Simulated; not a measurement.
# BaThO3, a composed functional: a self-consistent calculation at fixed positions

Program: an electronic-structure code (development build), plane waves with its own PAW datasets. The cell matches entry 1010407 of the Crystallography Open Database, at 0.968 times its volume per atom.

## Input

Lengths are in Å, energies in eV and positions fractional. Keys for the starting density, mixing and convergence are left out.

```yaml
crystal:
  lattice:
    - [4.43122165, 0.0, 0.0]
    - [0.0, 4.43122165, 0.0]
    - [0.0, 0.0, 4.43122165]
  atoms:
    - { symbol: Ba, position: [0.0, 0.0, 0.0] }
    - { symbol: Th, position: [0.5, 0.5, 0.5] }
    - { symbol: O, position: [0.5, 0.5, 0.0] }
    - { symbol: O, position: [0.0, 0.5, 0.5] }
    - { symbol: O, position: [0.5, 0.0, 0.5] }
kpoints:
  mp_grid: { grid: [4, 4, 4], shift: [0.5, 0.5, 0.5] }
magnetization:
  spin_polarized: false
scf:
  occupations: { method: gaussian, width: 0.1136 }
hamiltonian:
  pseudopotentials: { kind: paw }
  xc: { exchange: pbe, correlation: lyp }
basis:
  ecutwfc: 420
```

## Result

- Free energy: -20872.6980 eV per cell, -4174.5396 eV per atom (its zero depends on the PAW datasets)
- Energy extrapolated to zero smearing: -20872.6980 eV per cell
- Valence electrons: 40
- k-points at the start of the run: 4
- Spin: not polarised

Electrons near each atom are the smooth valence density's integral over a sphere (radii in Å: Ba 1.40, Th 1.40, O 0.95). The spheres may overlap, only waves up to 11 Å⁻¹ are summed, and the values aren't ionic charges.

| Atom | Electrons |
|---|---|
| Ba 1 | 7.31 |
| Th 2 | 9.07 |
| O 3 | 5.76 |
| O 4 | 5.76 |
| O 5 | 5.76 |

Long-wave Fourier components of the smooth valence density, as the integral over the cell of the density times exp(-iG·r), in electrons:

| h k l | d, Å | Re | Im |
|---|---|---|---|
| 0 0 1 | 4.431 | -6.64 | 0.00 |
| 0 1 0 | 4.431 | -6.64 | 0.00 |
| 1 0 0 | 4.431 | -6.64 | 0.00 |
| 0 1 1 | 3.133 | 3.30 | 0.00 |
| 0 1 -1 | 3.133 | 3.30 | 0.00 |
| 1 0 1 | 3.133 | 3.30 | 0.00 |
| 1 0 -1 | 3.133 | 3.30 | 0.00 |
| 1 1 0 | 3.133 | 3.30 | 0.00 |
| 1 -1 0 | 3.133 | 3.30 | 0.00 |
| 1 1 1 | 2.558 | 11.8 | 0.00 |
| 1 1 -1 | 2.558 | 11.8 | 0.00 |
| 1 -1 1 | 2.558 | 11.8 | 0.00 |
| 1 -1 -1 | 2.558 | 11.8 | 0.00 |
| 0 0 2 | 2.216 | 13.8 | 0.00 |

This state isn't known to be the ground state.
